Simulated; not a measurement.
# Sr2Si2Al2, a composed functional: a self-consistent calculation at fixed positions

Program: an electronic-structure code (development build), plane waves with its own PAW datasets. The cell is a crystal's, with a point defect. It was generated, and needn't be a real material.

## Input

Lengths are in Å, energies in eV and positions fractional. Keys for the starting density, mixing and convergence are left out.

```yaml
crystal:
  lattice:
    - [0.017494, 0.040296, 4.991866]
    - [4.204976, 0.037293, 0.014475]
    - [2.180542, 9.292244, -2.411094]
  atoms:
    - { symbol: Sr, position: [0.014569, 0.525587, 0.006645] }
    - { symbol: Si, position: [0.369787, 0.632472, 0.734264] }
    - { symbol: Si, position: [0.63179, 0.358541, 0.280586] }
    - { symbol: Al, position: [0.444168, 0.086301, 0.874921] }
    - { symbol: Al, position: [0.575359, 0.983001, 0.142224] }
    - { symbol: Sr, position: [0.812611, 0.206001, 0.616426] }
kpoints:
  mp_grid: { grid: [3, 3, 1], shift: [0, 0, 0] }
magnetization:
  spin_polarized: false
scf:
  occupations: { method: fermi_dirac }
hamiltonian:
  pseudopotentials: { kind: paw }
  xc:
    exchange: hjs_pbesol
    correlation: pbesol
    exx: { coeff: 0.227, omega: 0.157 }
basis:
  ecutwfc: 420
```

## Result

The hybrid ran on the mesh above. Its free energy and density were then corrected to a 4×5×2 mesh, by adding the change that a PBEsol run showed between the two meshes.

- Free energy: -9323.7525 eV per cell, -1553.9587 eV per atom (its zero depends on the PAW datasets)
- Valence electrons: 34
- k-points at the start of the run: 5
- Spin: not polarised

Electrons near each atom are the smooth valence density's integral over a sphere (radii in Å: Sr 1.40, Si 1.40, Al 1.40). The spheres may overlap, only waves up to 11 Å⁻¹ are summed, and the values aren't ionic charges.

| Atom | Electrons |
|---|---|
| Sr 1 | 7.99 |
| Si 2 | 3.20 |
| Si 3 | 3.13 |
| Al 4 | 2.18 |
| Al 5 | 2.17 |
| Sr 6 | 7.97 |

Long-wave Fourier components of the smooth valence density, as its integral over the cell times exp(-iG·r), in electrons:

| h k l | d, Å | Re | Im |
|---|---|---|---|
| 0 0 1 | 9.292 | 4.68 | 5.44 |
| 1 0 0 | 4.840 | 3.10 | 5.89 |
| 1 0 -1 | 4.801 | 3.08 | -6.89 |
| 0 0 2 | 4.646 | 2.47 | -6.70 |
| 0 1 1 | 4.117 | -4.08 | 6.15 |
| 0 1 0 | 4.085 | -4.84 | -5.49 |
| 1 0 1 | 3.918 | 2.98 | -3.39 |
| 1 0 -2 | 3.856 | 3.24 | 2.96 |
| 0 1 2 | 3.508 | -7.33 | -0.99 |
| 0 1 -1 | 3.450 | -6.59 | 3.60 |
| 1 1 0 | 3.226 | 1.58 | 1.10 |
| 1 -1 -1 | 3.205 | 1.44 | -0.49 |
| 0 0 3 | 3.097 | 7.72 | 3.06 |
| 1 1 1 | 3.071 | -8.61 | 5.14 |

This state isn't known to be the ground state.
